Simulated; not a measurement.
# MoO6NiSr2, PBE +U: a self-consistent calculation at fixed positions

Program: an electronic-structure code (development build), plane waves with its own PAW datasets. The cell is a known structure type with other elements put in, then strained and with its atoms displaced. It was generated, and needn't be a real material.

## Input

Lengths are in Å, energies in eV and positions fractional. Keys for the starting density, mixing and convergence are left out.

```yaml
crystal:
  lattice:
    - [0.013935, 3.840155, 3.912646]
    - [3.934426, 0.019086, 3.907495]
    - [3.961442, 3.862019, -0.00793]
  atoms:
    - { symbol: Mo, position: [0.014033, 0.985669, 0.002248] }
    - { symbol: O, position: [0.746616, 0.254124, 0.255995] }
    - { symbol: O, position: [0.23943, 0.761376, 0.250201] }
    - { symbol: O, position: [0.262079, 0.743572, 0.744755] }
    - { symbol: O, position: [0.753036, 0.244615, 0.756677] }
    - { symbol: O, position: [0.246896, 0.251237, 0.758532] }
    - { symbol: O, position: [0.759776, 0.748714, 0.23367] }
    - { symbol: Ni, position: [0.490328, 0.499174, 0.494988] }
    - { symbol: Sr, position: [0.251301, 0.251615, 0.249952] }
    - { symbol: Sr, position: [0.740136, 0.757321, 0.751907] }
kpoints:
  mp_grid: { grid: [4, 4, 4], shift: [0.0, 0.5, 0.5] }
magnetization:
  spin_polarized: false
scf:
  occupations: { method: fermi_dirac, width: 0.0554 }
  lower_state_search: "off"
hamiltonian:
  pseudopotentials: { kind: paw }
  xc: pbe
  hubbard:
    projectors: all-electron-ortho-atomic
    sites:
      - { species: Mo, l: d, u_eff: 1.24 }
      - { species: Ni, l: d, u_eff: 3.86 }
basis:
  ecutwfc: 420
```

## Result

- Free energy: -21291.4066 eV per cell, -2129.1407 eV per atom (its zero depends on the PAW datasets)
- Energy extrapolated to zero smearing: -21291.3872 eV per cell
- Valence electrons: 88
- k-points at the start of the run: 32
- Spin: not polarised

Electrons near each atom are the smooth valence density's integral over a sphere (radii in Å: Mo 1.40, O 0.95, Ni 1.38, Sr 1.40). The spheres may overlap, only waves up to 11 Å⁻¹ are summed, and the values aren't ionic charges.

| Atom | Electrons |
|---|---|
| Mo 1 | 13.68 |
| O 2 | 5.70 |
| O 3 | 5.80 |
| O 4 | 5.71 |
| O 5 | 5.71 |
| O 6 | 5.73 |
| O 7 | 5.72 |
| Ni 8 | 18.49 |
| Sr 9 | 8.04 |
| Sr 10 | 8.04 |

Eigenvalues of the Hubbard occupation matrices (for one spin):

- Mo 1 4d: 0.41 0.41 0.42 0.43 0.44
- Ni 8 3d: 0.55 0.74 0.98 0.98 0.98

Long-wave Fourier components of the smooth valence density, as its integral over the cell times exp(-iG·r), in electrons:

| h k l | d, Å | Re | Im |
|---|---|---|---|
| 0 0 1 | 4.523 | -4.59 | -0.59 |
| 1 1 1 | 4.511 | -5.74 | -1.61 |
| 1 0 0 | 4.489 | -5.49 | -1.75 |
| 0 1 0 | 4.481 | -5.06 | 0.73 |
| 0 1 1 | 3.941 | 22.4 | 1.48 |
| 1 1 0 | 3.914 | 22.4 | 1.07 |
| 1 0 1 | 3.841 | 22.3 | -0.12 |
| 1 0 -1 | 2.782 | 19.9 | 1.13 |
| 1 2 1 | 2.772 | 19.6 | 1.38 |
| 1 1 2 | 2.765 | 19.6 | 2.17 |
| 0 1 -1 | 2.743 | 19.5 | 0.45 |
| 2 1 1 | 2.741 | 19.3 | 1.19 |
| 1 -1 0 | 2.736 | 19.4 | -0.29 |
| 0 1 2 | 2.379 | -4.53 | -0.38 |

This state isn't known to be the ground state.
